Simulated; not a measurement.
# N2C6H8, r2SCAN: a self-consistent calculation at fixed positions

Program: an electronic-structure code (development build), plane waves with its own PAW datasets. The system is an isolated atom, molecule or cluster in a periodic box.

## Input

Lengths are in Å, energies in eV and positions fractional. Keys for the starting density, mixing and convergence are left out.

```yaml
crystal:
  lattice:
    - [16.55506, 0.0, 0.0]
    - [0.0, 14.386519, 0.0]
    - [0.0, 0.0, 13.498205]
  atoms:
    - { symbol: "N", position: [0.68125863, 0.473491227, 0.459971992] }
    - { symbol: "N", position: [0.63418469, 0.415567906, 0.509416828] }
    - { symbol: C, position: [0.562194115, 0.418590259, 0.547276981] }
    - { symbol: C, position: [0.51478855, 0.509934927, 0.523311241] }
    - { symbol: C, position: [0.557395132, 0.581714741, 0.465190094] }
    - { symbol: C, position: [0.637366444, 0.559576839, 0.444343265] }
    - { symbol: C, position: [0.433254718, 0.51222799, 0.556489792] }
    - { symbol: C, position: [0.381702098, 0.533411716, 0.463770062] }
    - { symbol: H, position: [0.533329971, 0.366786614, 0.579911463] }
    - { symbol: H, position: [0.527103863, 0.633213386, 0.441263406] }
    - { symbol: H, position: [0.669440032, 0.61241456, 0.390924772] }
    - { symbol: H, position: [0.426747686, 0.574723811, 0.609075228] }
    - { symbol: H, position: [0.41211861, 0.450750984, 0.58919828] }
    - { symbol: H, position: [0.392333218, 0.493246537, 0.402135962] }
    - { symbol: H, position: [0.38716908, 0.605765028, 0.446421205] }
    - { symbol: H, position: [0.31874137, 0.522877695, 0.483662435] }
kpoints:
  mp_grid: { grid: [1, 1, 1], shift: [0.0, 0.0, 0.0] }
magnetization:
  spin_polarized: false
scf:
  occupations: { method: gaussian, width: 0.0882 }
  lower_state_search: "off"
hamiltonian:
  pseudopotentials: { kind: paw }
  xc: r2scan
basis:
  ecutwfc: 500
```

## Result

- Free energy: -2403.9323 eV per cell, -150.2458 eV per atom (its zero depends on the PAW datasets)
- Energy extrapolated to zero smearing: -2403.9323 eV per cell
- Valence electrons: 42
- k-points at the start of the run: 1
- Spin: not polarised

Electrons near each atom are the smooth valence density's integral over a sphere (radii in Å: N 1.02, C 1.06, H 0.66). The spheres may overlap, only waves up to 11 Å⁻¹ are summed, and the values aren't ionic charges.

| Atom | Electrons |
|---|---|
| N 1 | 5.32 |
| N 2 | 5.60 |
| C 3 | 4.81 |
| C 4 | 4.47 |
| C 5 | 4.73 |
| C 6 | 4.49 |
| C 7 | 4.79 |
| C 8 | 4.72 |
| H 9 | 1.01 |
| H 10 | 1.07 |
| H 11 | 0.79 |
| H 12 | 0.81 |
| H 13 | 0.94 |
| H 14 | 0.96 |
| H 15 | 0.91 |
| H 16 | 0.89 |

Long-wave Fourier components of the smooth valence density, as its integral over the cell times exp(-iG·r), in electrons:

| h k l | d, Å | Re | Im |
|---|---|---|---|
| 1 0 0 | 16.555 | -31.5 | 8.52 |
| 0 1 0 | 14.386 | -37.7 | 0.81 |
| 0 0 1 | 13.498 | -38.9 | -1.31 |
| 1 1 0 | 10.859 | 30.5 | -8.05 |
| 1 -1 0 | 10.859 | 25.8 | -6.17 |
| 1 0 1 | 10.461 | 31.2 | -8.41 |
| 1 0 -1 | 10.461 | 27.1 | -7.84 |
| 0 1 1 | 9.844 | 37.4 | 0.60 |
| 0 1 -1 | 9.844 | 32.6 | -1.72 |
| 1 1 1 | 8.461 | -32.2 | 8.76 |
| 1 1 -1 | 8.461 | -24.7 | 6.41 |
| 1 -1 1 | 8.461 | -23.7 | 5.47 |
| 1 -1 -1 | 8.461 | -23.8 | 6.60 |
| 2 0 0 | 8.277 | 9.36 | -8.67 |

This state isn't known to be the ground state.
